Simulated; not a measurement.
# Cu5, r2SCAN: a self-consistent calculation at fixed positions

Program: an electronic-structure code (development build), plane waves with its own PAW datasets. The system is an isolated atom, molecule or cluster in a periodic box.

## Input

Lengths are in Å, energies in eV and positions fractional. Keys for the starting density, mixing and convergence are left out.

```yaml
crystal:
  lattice:
    - [13.686903, 0.0, 0.0]
    - [0.0, 16.746891, 0.0]
    - [0.0, 0.0, 16.467907]
  atoms:
    - { symbol: Cu, position: [0.547873995, 0.656363928, 0.568905428] }
    - { symbol: Cu, position: [0.505192704, 0.498467105, 0.504175166] }
    - { symbol: Cu, position: [0.420462967, 0.57475519, 0.349457632] }
    - { symbol: Cu, position: [0.579537033, 0.426139206, 0.650542368] }
    - { symbol: Cu, position: [0.459823169, 0.343636072, 0.424462104] }
kpoints:
  mp_grid: { grid: [1, 1, 1], shift: [0.0, 0.0, 0.0] }
magnetization:
  spin_polarized: false
scf:
  occupations: { method: gaussian, width: 0.024 }
  lower_state_search: "off"
hamiltonian:
  pseudopotentials: { kind: paw }
  xc: r2scan
basis:
  ecutwfc: 500
```

## Result

- Free energy: -33140.2619 eV per cell, -6628.0524 eV per atom (its zero depends on the PAW datasets)
- Energy extrapolated to zero smearing: -33140.2551 eV per cell
- Valence electrons: 95
- k-points at the start of the run: 1
- Spin: not polarised

Electrons near each atom are the smooth valence density's integral over a sphere (radii in Å: Cu 1.40). The spheres may overlap, only waves up to 11 Å⁻¹ are summed, and the values aren't ionic charges.

| Atom | Electrons |
|---|---|
| Cu 1 | 17.91 |
| Cu 2 | 17.90 |
| Cu 3 | 17.91 |
| Cu 4 | 17.92 |
| Cu 5 | 17.91 |

Long-wave Fourier components of the smooth valence density, as its integral over the cell times exp(-iG·r), in electrons:

| h k l | d, Å | Re | Im |
|---|---|---|---|
| 0 1 0 | 16.747 | -73.4 | -0.09 |
| 0 0 1 | 16.468 | -74.6 | -0.22 |
| 1 0 0 | 13.687 | -87.5 | 1.48 |
| 0 1 1 | 11.742 | 56.7 | -0.28 |
| 0 1 -1 | 11.742 | 56.8 | -0.01 |
| 1 1 0 | 10.598 | 67.0 | -0.80 |
| 1 -1 0 | 10.598 | 67.9 | -1.41 |
| 1 0 1 | 10.526 | 50.8 | -1.18 |
| 1 0 -1 | 10.526 | 88.3 | -1.76 |
| 1 1 1 | 8.912 | -33.7 | 0.94 |
| 1 1 -1 | 8.912 | -66.2 | 1.15 |
| 1 -1 1 | 8.912 | -41.7 | 1.42 |
| 1 -1 -1 | 8.912 | -69.7 | 0.86 |
| 0 2 0 | 8.373 | 26.2 | 0.23 |

This state isn't known to be the ground state.
